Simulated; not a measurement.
# MnF6Sn, PBE +U: a self-consistent calculation at fixed positions

Program: an electronic-structure code (development build), plane waves with its own PAW datasets. The cell is a known structure type with other elements put in, then strained and with its atoms displaced. It was generated, and needn't be a real material.

## Input

Lengths are in Å, energies in eV and positions fractional. Keys for the starting density, mixing and convergence are left out.

```yaml
crystal:
  lattice:
    - [5.164515, -0.211301, 0.103354]
    - [-2.76525, 4.658819, -0.025295]
    - [-2.5521, 1.650242, 4.416488]
  atoms:
    - { symbol: Mn, position: [0.458479, 0.454243, 0.49848], spin: 4.5 }
    - { symbol: F, position: [0.411882, 0.990345, 0.248024] }
    - { symbol: F, position: [0.014298, 0.201283, 0.21078] }
    - { symbol: F, position: [0.801899, 0.585496, 0.225945] }
    - { symbol: F, position: [0.593198, 0.068147, 0.694716] }
    - { symbol: F, position: [0.96802, 0.784518, 0.767219] }
    - { symbol: F, position: [0.199385, 0.435252, 0.755126] }
    - { symbol: Sn, position: [0.031593, 0.992443, 0.002909] }
kpoints:
  mp_grid: { grid: [4, 4, 4], shift: [0.5, 0.0, 0.5] }
magnetization:
  spin_polarized: true
  magnetic_field: -4.63
scf:
  occupations: { method: fermi_dirac, width: 0.05 }
hamiltonian:
  pseudopotentials: { kind: paw }
  xc: pbe
  hubbard:
    projectors: all-electron-ortho-atomic
    sites: [{ species: Mn, l: d, u_eff: 3.0 }]
basis:
  ecutwfc: 420
```

## Result

- Free energy: -14773.1667 eV per cell, -1846.6458 eV per atom (its zero depends on the PAW datasets)
- Energy extrapolated to zero smearing: -14773.1667 eV per cell
- Valence electrons: 71
- k-points at the start of the run: 32
- Spin: collinear
- Total spin moment of the cell: about -5.0 μB

Electrons near each atom are the smooth valence density's integral over a sphere (radii in Å: Mn 1.40, F 0.96, Sn 1.40). The spheres may overlap, only waves up to 11 Å⁻¹ are summed, and the values aren't ionic charges. The spin moments are the program's own, from other spheres that don't overlap.

| Atom | Electrons | Spin moment, μB |
|---|---|---|
| Mn 1 | 13.53 | -4.29 |
| F 2 | 6.82 | -0.01 |
| F 3 | 6.73 | -0.02 |
| F 4 | 6.76 | -0.01 |
| F 5 | 6.69 | -0.03 |
| F 6 | 6.75 | -0.01 |
| F 7 | 6.72 | -0.02 |
| Sn 8 | 13.43 | 0.00 |

Eigenvalues of the Hubbard occupation matrices (spin up; spin down):

- Mn 1 3d: 0.01 0.02 0.02 0.05 0.06; 0.99 1.00 1.00 1.00 1.00

Long-wave Fourier components of the smooth valence density, as its integral over the cell times exp(-iG·r), in electrons:

| h k l | d, Å | Re | Im |
|---|---|---|---|
| 0 0 1 | 4.456 | -0.53 | -0.41 |
| 1 -1 -1 | 4.347 | 5.95 | -1.23 |
| 0 1 0 | 4.282 | 2.69 | -4.31 |
| 1 0 0 | 4.171 | 4.08 | -4.14 |
| 1 -1 0 | 3.868 | 15.9 | -4.40 |
| 0 1 1 | 3.782 | 14.7 | 2.37 |
| 1 0 -1 | 3.568 | 20.4 | 0.28 |
| 1 -2 -1 | 2.708 | 2.10 | -4.46 |
| 1 0 1 | 2.701 | 22.8 | 0.90 |
| 1 -1 -2 | 2.675 | 18.0 | -2.63 |
| 0 1 -1 | 2.674 | 17.4 | 5.04 |
| 2 -1 -1 | 2.574 | 1.98 | -0.60 |
| 1 1 0 | 2.522 | 2.24 | 5.69 |
| 1 -1 1 | 2.348 | -3.93 | -2.43 |

This state isn't known to be the ground state.
